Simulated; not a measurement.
# ZnP2K4, r2SCAN: a self-consistent calculation at fixed positions

Program: an electronic-structure code (development build), plane waves with its own PAW datasets. The cell matches entry 7222947 of the Crystallography Open Database, at 0.977 times its volume per atom.

## Input

Lengths are in Å, energies in eV and positions fractional. Keys for the starting density, mixing and convergence are left out.

```yaml
crystal:
  lattice:
    - [5.619542, 0.0, 0.0]
    - [-2.809771, 4.866668, 0.0]
    - [0.0, -3.244442, 8.632039]
  atoms:
    - { symbol: Zn, position: [0.0, 0.0, 0.0] }
    - { symbol: P, position: [0.0845, 0.169, 0.2535] }
    - { symbol: P, position: [0.9155, 0.831, 0.7465] }
    - { symbol: K, position: [0.3894, 0.7788, 0.1682] }
    - { symbol: K, position: [0.6106, 0.2212, 0.8318] }
    - { symbol: K, position: [0.2086, 0.4172, 0.6258] }
    - { symbol: K, position: [0.7914, 0.5828, 0.3742] }
kpoints:
  mp_grid: { grid: [4, 4, 2], shift: [0.0, 0.5, 0.0] }
magnetization:
  spin_polarized: false
scf:
  occupations: { method: fermi_dirac }
  lower_state_search: "off"
hamiltonian:
  pseudopotentials: { kind: paw }
  xc: r2scan
basis:
  ecutwfc: 500
```

## Result

- Free energy: -11017.6052 eV per cell, -1573.9436 eV per atom (its zero depends on the PAW datasets)
- Energy extrapolated to zero smearing: -11017.6051 eV per cell
- Valence electrons: 58
- k-points at the start of the run: 12
- Spin: not polarised

Electrons near each atom are the smooth valence density's integral over a sphere (radii in Å: Zn 1.40, P 1.39, K 1.40). The spheres may overlap, only waves up to 11 Å⁻¹ are summed, and the values aren't ionic charges.

| Atom | Electrons |
|---|---|
| Zn 1 | 11.52 |
| P 2 | 4.47 |
| P 3 | 4.47 |
| K 4 | 7.84 |
| K 5 | 7.84 |
| K 6 | 7.84 |
| K 7 | 7.84 |

Long-wave Fourier components of the smooth valence density, as its integral over the cell times exp(-iG·r), in electrons:

| h k l | d, Å | Re | Im |
|---|---|---|---|
| 0 0 1 | 8.632 | 7.72 | 0.00 |
| 0 1 -1 | 4.783 | 9.63 | 0.00 |
| 1 0 0 | 4.783 | 9.63 | 0.00 |
| 1 -1 0 | 4.783 | 9.63 | 0.00 |
| 0 1 0 | 4.556 | 4.28 | 0.00 |
| 1 0 -1 | 4.556 | 4.28 | 0.00 |
| 1 -1 1 | 4.556 | 4.28 | 0.00 |
| 0 0 2 | 4.316 | -3.88 | 0.00 |
| 1 0 1 | 3.890 | 1.14 | 0.00 |
| 1 -1 -1 | 3.890 | 1.14 | 0.00 |
| 0 1 -2 | 3.890 | 1.14 | 0.00 |
| 0 1 1 | 3.547 | 26.7 | 0.00 |
| 1 0 -2 | 3.547 | 26.7 | 0.00 |
| 1 -1 2 | 3.547 | 26.7 | 0.00 |

This state isn't known to be the ground state.
